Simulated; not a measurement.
# Li2Ru, r2SCAN0: a self-consistent calculation at fixed positions

Program: an electronic-structure code (development build), plane waves with its own PAW datasets. The cell is a known structure type with other elements put in, at an estimated volume. It was generated, and needn't be a real material.

## Input

Lengths are in Å, energies in eV and positions fractional. Keys for the starting density, mixing and convergence are left out.

```yaml
crystal:
  lattice:
    - [0.0, 2.46745146, 2.46745146]
    - [2.46745146, 0.0, 2.46745146]
    - [2.46745146, 2.46745146, 0.0]
  atoms:
    - { symbol: Li, position: [0.25, 0.25, 0.25] }
    - { symbol: Li, position: [0.75, 0.75, 0.75] }
    - { symbol: Ru, position: [0.5, 0.5, 0.5], spin: 2.0 }
kpoints:
  mp_grid: { grid: [6, 6, 6], shift: [0, 0, 0] }
magnetization:
  spin_polarized: true
scf:
  occupations: { method: fermi_dirac }
hamiltonian:
  pseudopotentials: { kind: paw }
  xc: r2scan0
basis:
  ecutwfc: 500
```

## Result

- Free energy: -6294.4557 eV per cell, -2098.1519 eV per atom (its zero depends on the PAW datasets)
- Energy extrapolated to zero smearing: -6294.4515 eV per cell
- Valence electrons: 22
- k-points at the start of the run: 16
- Spin: collinear
- Total spin moment of the cell: about 1.7 μB

Electrons near each atom are the smooth valence density's integral over a sphere (radii in Å: Li 1.40, Ru 1.40). The spheres may overlap, only waves up to 11 Å⁻¹ are summed, and the values aren't ionic charges. The spin moments are the program's own, from other spheres that don't overlap.

| Atom | Electrons | Spin moment, μB |
|---|---|---|
| Li 1 | 4.81 | 0.01 |
| Li 2 | 4.81 | 0.01 |
| Ru 3 | 15.43 | 1.18 |

Long-wave Fourier components of the smooth valence density, as its integral over the cell times exp(-iG·r), in electrons:

| h k l | d, Å | Re | Im |
|---|---|---|---|
| 0 0 1 | 2.849 | -9.25 | 0.00 |
| 0 1 0 | 2.849 | -9.25 | 0.00 |
| 1 0 0 | 2.849 | -9.25 | 0.00 |
| 1 1 1 | 2.849 | -9.25 | 0.00 |
| 0 1 1 | 2.467 | 4.57 | 0.00 |
| 1 0 1 | 2.467 | 4.57 | 0.00 |
| 1 1 0 | 2.467 | 4.57 | 0.00 |
| 0 1 -1 | 1.745 | 7.29 | 0.00 |
| 1 0 -1 | 1.745 | 7.29 | 0.00 |
| 1 1 2 | 1.745 | 7.29 | 0.00 |
| 1 2 1 | 1.745 | 7.29 | 0.00 |
| 1 -1 0 | 1.745 | 7.29 | 0.00 |
| 2 1 1 | 1.745 | 7.29 | 0.00 |
| 0 1 2 | 1.488 | -2.98 | 0.00 |

This state isn't known to be the ground state.
